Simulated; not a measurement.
# NaOCH, PBE: a self-consistent calculation at fixed positions

Program: an electronic-structure code (development build), plane waves with its own PAW datasets. The cell is a known structure type with other elements put in, at an estimated volume. It was generated, and needn't be a real material.

## Input

Lengths are in Å, energies in eV and positions fractional. Keys for the starting density, mixing and convergence are left out.

```yaml
crystal:
  lattice:
    - [1.149425, -3.303478, 0.0]
    - [0.0, 1.851705, -2.967379]
    - [4.172439, 3.303478, 0.0]
  atoms:
    - { symbol: Na, position: [0.5, 0.5, 0.5] }
    - { symbol: O, position: [0.92, 0.08, 0.76] }
    - { symbol: C, position: [0.995, 0.005, 0.985] }
    - { symbol: H, position: [0.075, 0.925, 0.225] }
kpoints:
  mp_grid: { grid: [6, 6, 4], shift: [0.0, 0.0, 0.0] }
magnetization:
  spin_polarized: false
scf:
  occupations: { method: fermi_dirac }
  lower_state_search: "off"
hamiltonian:
  pseudopotentials: { kind: paw }
  xc: pbe
basis:
  ecutwfc: 420
```

## Result

- Free energy: -2316.4520 eV per cell, -579.1130 eV per atom (its zero depends on the PAW datasets)
- Energy extrapolated to zero smearing: -2316.4406 eV per cell
- Valence electrons: 20
- k-points at the start of the run: 47
- Spin: not polarised

Electrons near each atom are the smooth valence density's integral over a sphere (radii in Å: Na 1.40, O 0.95, C 1.06, H 0.66). The spheres may overlap, only waves up to 11 Å⁻¹ are summed, and the values aren't ionic charges.

| Atom | Electrons |
|---|---|
| Na 1 | 8.36 |
| O 2 | 6.17 |
| C 3 | 5.16 |
| H 4 | 0.71 |

Long-wave Fourier components of the smooth valence density, as its integral over the cell times exp(-iG·r), in electrons:

| h k l | d, Å | Re | Im |
|---|---|---|---|
| 0 0 1 | 4.924 | -4.09 | 4.69 |
| 0 1 0 | 2.967 | -0.12 | -1.93 |
| 1 -1 -1 | 2.967 | -0.12 | -1.93 |
| 1 0 0 | 2.967 | -0.12 | 1.93 |
| 0 1 1 | 2.803 | 11.0 | 3.26 |
| 1 0 -1 | 2.803 | 11.0 | -3.26 |
| 1 -1 0 | 2.803 | 11.0 | 3.26 |
| 0 0 2 | 2.462 | 3.54 | 0.29 |
| 0 1 -1 | 2.342 | 5.80 | -3.00 |
| 1 -1 -2 | 2.342 | 5.80 | -3.00 |
| 1 0 1 | 2.342 | 5.80 | 3.00 |
| 0 1 2 | 2.115 | -7.16 | 1.75 |
| 1 0 -2 | 2.115 | -7.16 | -1.75 |
| 1 -1 1 | 2.115 | -7.16 | 1.74 |

This state isn't known to be the ground state.
